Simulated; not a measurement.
# S2Fe4, r2SCAN with spin-orbit coupling: a self-consistent calculation at fixed positions

Program: an electronic-structure code (development build), plane waves with its own PAW datasets. The cell is a known structure type with other elements put in, then strained and with its atoms displaced. It was generated, and needn't be a real material.

## Input

Lengths are in Å, energies in eV and positions fractional. Keys for the starting density, mixing and convergence are left out.

```yaml
crystal:
  lattice:
    - [-0.017592, 3.64569, 3.606432]
    - [3.598195, -0.020031, 3.608871]
    - [3.562023, 3.611957, 0.016141]
  atoms:
    - { symbol: S, position: [0.048097, 0.002946, 0.973396] }
    - { symbol: S, position: [0.251711, 0.228205, 0.285794] }
    - { symbol: Fe, position: [0.609789, 0.637293, 0.630795], spin: 4, spin_axis: [0.70216, 0.71201, 0.00318] }
    - { symbol: Fe, position: [0.127436, 0.628059, 0.621092], spin: 4, spin_axis: [0.70216, 0.71201, 0.00318] }
    - { symbol: Fe, position: [0.613979, 0.632417, 0.145913], spin: 4, spin_axis: [0.70216, 0.71201, 0.00318] }
    - { symbol: Fe, position: [0.625172, 0.117854, 0.621035], spin: 4, spin_axis: [0.70216, 0.71201, 0.00318] }
kpoints:
  mp_grid: { grid: [4, 4, 4], shift: [0.5, 0.5, 0.0] }
magnetization:
  noncollinear: true
  spin_orbit: true
scf:
  occupations: { method: fermi_dirac }
hamiltonian:
  pseudopotentials: { kind: paw_fr }
  xc: r2scan
basis:
  ecutwfc: 500
```

## Result

- Free energy: -19746.8532 eV per cell, -3291.1422 eV per atom (its zero depends on the PAW datasets)
- Energy extrapolated to zero smearing: -19746.7992 eV per cell
- Valence electrons: 76
- k-points at the start of the run: 64
- Spin: spinor wavefunctions
- Total spin moment of the cell: about (9.3, 9.4, 0.0) μB

Electrons near each atom are the smooth valence density's integral over a sphere (radii in Å: S 1.32, Fe 1.40). The spheres may overlap, only waves up to 11 Å⁻¹ are summed, and the values aren't ionic charges. The spin moments are the program's own, under a smooth weight round each atom that overlaps its neighbours', so an atom can show some of a neighbour's spin and they needn't add up to the total.

| Atom | Electrons | Spin moment (x, y, z), μB |
|---|---|---|
| S 1 | 5.15 | 0.12, 0.12, 0.00 |
| S 2 | 5.14 | 0.12, 0.13, 0.00 |
| Fe 3 | 15.41 | 2.14, 2.17, 0.01 |
| Fe 4 | 15.39 | 2.14, 2.17, 0.01 |
| Fe 5 | 15.40 | 2.15, 2.18, 0.01 |
| Fe 6 | 15.39 | 2.14, 2.17, 0.01 |

Long-wave Fourier components of the smooth valence density, as its integral over the cell times exp(-iG·r), in electrons:

| h k l | d, Å | Re | Im |
|---|---|---|---|
| 0 1 0 | 4.190 | -12.5 | 16.5 |
| 1 0 0 | 4.186 | -16.6 | 11.9 |
| 1 1 1 | 4.159 | -14.7 | -15.0 |
| 0 0 1 | 4.134 | -17.1 | 14.2 |
| 1 0 1 | 3.639 | 1.78 | 0.33 |
| 1 1 0 | 3.599 | 0.26 | -1.47 |
| 0 1 1 | 3.589 | -0.02 | 0.63 |
| 1 -1 0 | 2.574 | 3.80 | 2.64 |
| 2 1 1 | 2.564 | 3.86 | -1.26 |
| 0 1 -1 | 2.554 | 3.90 | -1.68 |
| 1 2 1 | 2.548 | 3.96 | -2.34 |
| 1 1 2 | 2.536 | 4.16 | 3.55 |
| 1 0 -1 | 2.535 | 3.84 | -0.99 |
| 2 0 1 | 2.200 | 13.0 | 14.4 |

This state isn't known to be the ground state.
